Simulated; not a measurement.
# Rh4Sr2B4, PBE: a self-consistent calculation at fixed positions

Program: an electronic-structure code (development build), plane waves with its own PAW datasets. The cell is strained, with displaced atoms. It was generated, and needn't be a real material.

## Input

Lengths are in Å, energies in eV and positions fractional. Keys for the starting density, mixing and convergence are left out.

```yaml
crystal:
  lattice:
    - [-0.218129, 4.844652, 3.072716]
    - [0.035729, -4.82455, 3.041169]
    - [5.581814, -0.154171, -3.219456]
  atoms:
    - { symbol: Rh, position: [0.370352, 0.368784, 0.729459] }
    - { symbol: Rh, position: [0.635542, 0.62661, 0.26836] }
    - { symbol: Rh, position: [0.384123, 0.883609, 0.764477] }
    - { symbol: Rh, position: [0.13828, 0.630758, 0.256147] }
    - { symbol: Sr, position: [0.001334, 0.004383, 0.996522] }
    - { symbol: Sr, position: [0.761563, 0.252253, 0.510645] }
    - { symbol: B, position: [0.330497, 0.673279, 0.994814] }
    - { symbol: B, position: [0.670252, 0.326024, 6.1e-05] }
    - { symbol: B, position: [0.417809, 0.557342, 0.490198] }
    - { symbol: B, position: [0.094046, 0.927909, 0.500834] }
kpoints:
  mp_grid: { grid: [4, 4, 4], shift: [0.0, 0.5, 0.5] }
magnetization:
  spin_polarized: false
scf:
  occupations: { method: fermi_dirac }
  lower_state_search: "off"
hamiltonian:
  pseudopotentials: { kind: paw }
  xc: pbe
basis:
  ecutwfc: 420
```

## Result

- Free energy: -33328.6644 eV per cell, -3332.8664 eV per atom (its zero depends on the PAW datasets)
- Energy extrapolated to zero smearing: -33328.6208 eV per cell
- Valence electrons: 100
- k-points at the start of the run: 32
- Spin: not polarised

Electrons near each atom are the smooth valence density's integral over a sphere (radii in Å: Rh 1.40, Sr 1.40, B 1.15). The spheres may overlap, only waves up to 11 Å⁻¹ are summed, and the values aren't ionic charges.

| Atom | Electrons |
|---|---|
| Rh 1 | 16.57 |
| Rh 2 | 16.47 |
| Rh 3 | 16.55 |
| Rh 4 | 16.50 |
| Sr 5 | 8.07 |
| Sr 6 | 8.08 |
| B 7 | 2.71 |
| B 8 | 2.82 |
| B 9 | 2.85 |
| B 10 | 2.95 |

Long-wave Fourier components of the smooth valence density, as its integral over the cell times exp(-iG·r), in electrons:

| h k l | d, Å | Re | Im |
|---|---|---|---|
| 0 0 1 | 5.478 | -2.80 | 0.53 |
| 1 -1 0 | 4.830 | 0.07 | 0.13 |
| 1 0 -1 | 4.824 | -13.3 | 14.5 |
| 0 1 -1 | 4.702 | -12.6 | -14.7 |
| 0 1 0 | 4.623 | -13.5 | 13.8 |
| 1 0 0 | 4.541 | -14.7 | -14.8 |
| 1 -1 -1 | 3.720 | 3.65 | 0.36 |
| 1 -1 1 | 3.532 | 3.49 | -0.27 |
| 1 0 -2 | 3.099 | 20.2 | 19.2 |
| 1 1 -1 | 3.053 | -0.01 | 0.70 |
| 0 1 -2 | 3.011 | 23.5 | -19.4 |
| 0 1 1 | 2.949 | 22.4 | 19.2 |
| 1 0 1 | 2.879 | 17.5 | -17.8 |
| 2 -1 -1 | 2.812 | -6.68 | -6.08 |

This state isn't known to be the ground state.
